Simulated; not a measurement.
# ClFeO2, B3LYP: a self-consistent calculation at fixed positions

Program: an electronic-structure code (development build), plane waves with its own PAW datasets. The cell is a known structure type with other elements put in, at an estimated volume. It was generated, and needn't be a real material.

## Input

Lengths are in Å, energies in eV and positions fractional. Keys for the starting density, mixing and convergence are left out.

```yaml
crystal:
  lattice:
    - [3.944699, 0.0, 0.0]
    - [0.0, 3.944699, 0.0]
    - [0.0, 0.0, 3.400806]
  atoms:
    - { symbol: Cl, position: [0.5, 0.5, 0.5], spin: 0.0 }
    - { symbol: Fe, position: [0.0, 0.0, 0.0], spin: 4.0 }
    - { symbol: O, position: [0.5, 0.0, 0.0], spin: 0.0 }
    - { symbol: O, position: [0.0, 0.5, 0.0], spin: 0.0 }
kpoints:
  mp_grid: { grid: [5, 5, 5], shift: [0, 0, 0] }
magnetization:
  spin_polarized: true
scf:
  occupations: { method: fermi_dirac }
hamiltonian:
  pseudopotentials: { kind: paw }
  xc: b3lyp
basis:
  ecutwfc: 420
```

## Result

- Free energy: -6704.1567 eV per cell, -1676.0392 eV per atom (its zero depends on the PAW datasets)
- Energy extrapolated to zero smearing: -6704.1461 eV per cell
- Valence electrons: 35
- k-points at the start of the run: 18
- Spin: collinear
- Total spin moment of the cell: about 6.7 μB

Electrons near each atom are the smooth valence density's integral over a sphere (radii in Å: Cl 1.28, Fe 1.40, O 0.95). The spheres may overlap, only waves up to 11 Å⁻¹ are summed, and the values aren't ionic charges. The spin moments are the program's own, from other spheres that don't overlap.

| Atom | Electrons | Spin moment, μB |
|---|---|---|
| Cl 1 | 5.96 | 0.94 |
| Fe 2 | 15.52 | 3.60 |
| O 3 | 5.52 | 0.84 |
| O 4 | 5.52 | 0.84 |

Long-wave Fourier components of the smooth valence density, as its integral over the cell times exp(-iG·r), in electrons:

| h k l | d, Å | Re | Im |
|---|---|---|---|
| 0 1 0 | 3.945 | 7.98 | 0.00 |
| 1 0 0 | 3.945 | 7.98 | 0.00 |
| 0 0 1 | 3.401 | 17.4 | 0.00 |
| 1 1 0 | 2.789 | 5.29 | 0.00 |
| 1 -1 0 | 2.789 | 5.29 | 0.00 |
| 0 1 1 | 2.576 | 13.0 | 0.00 |
| 0 1 -1 | 2.576 | 13.0 | 0.00 |
| 1 0 1 | 2.576 | 13.0 | 0.00 |
| 1 0 -1 | 2.576 | 13.0 | 0.00 |
| 1 1 1 | 2.157 | 0.68 | 0.00 |
| 1 1 -1 | 2.157 | 0.68 | 0.00 |
| 1 -1 1 | 2.157 | 0.68 | 0.00 |
| 1 -1 -1 | 2.157 | 0.68 | 0.00 |
| 0 2 0 | 1.972 | 15.5 | 0.00 |

This state isn't known to be the ground state. A hybrid can settle in a wrong state on a partly filled d or f shell, so these values are doubtful.
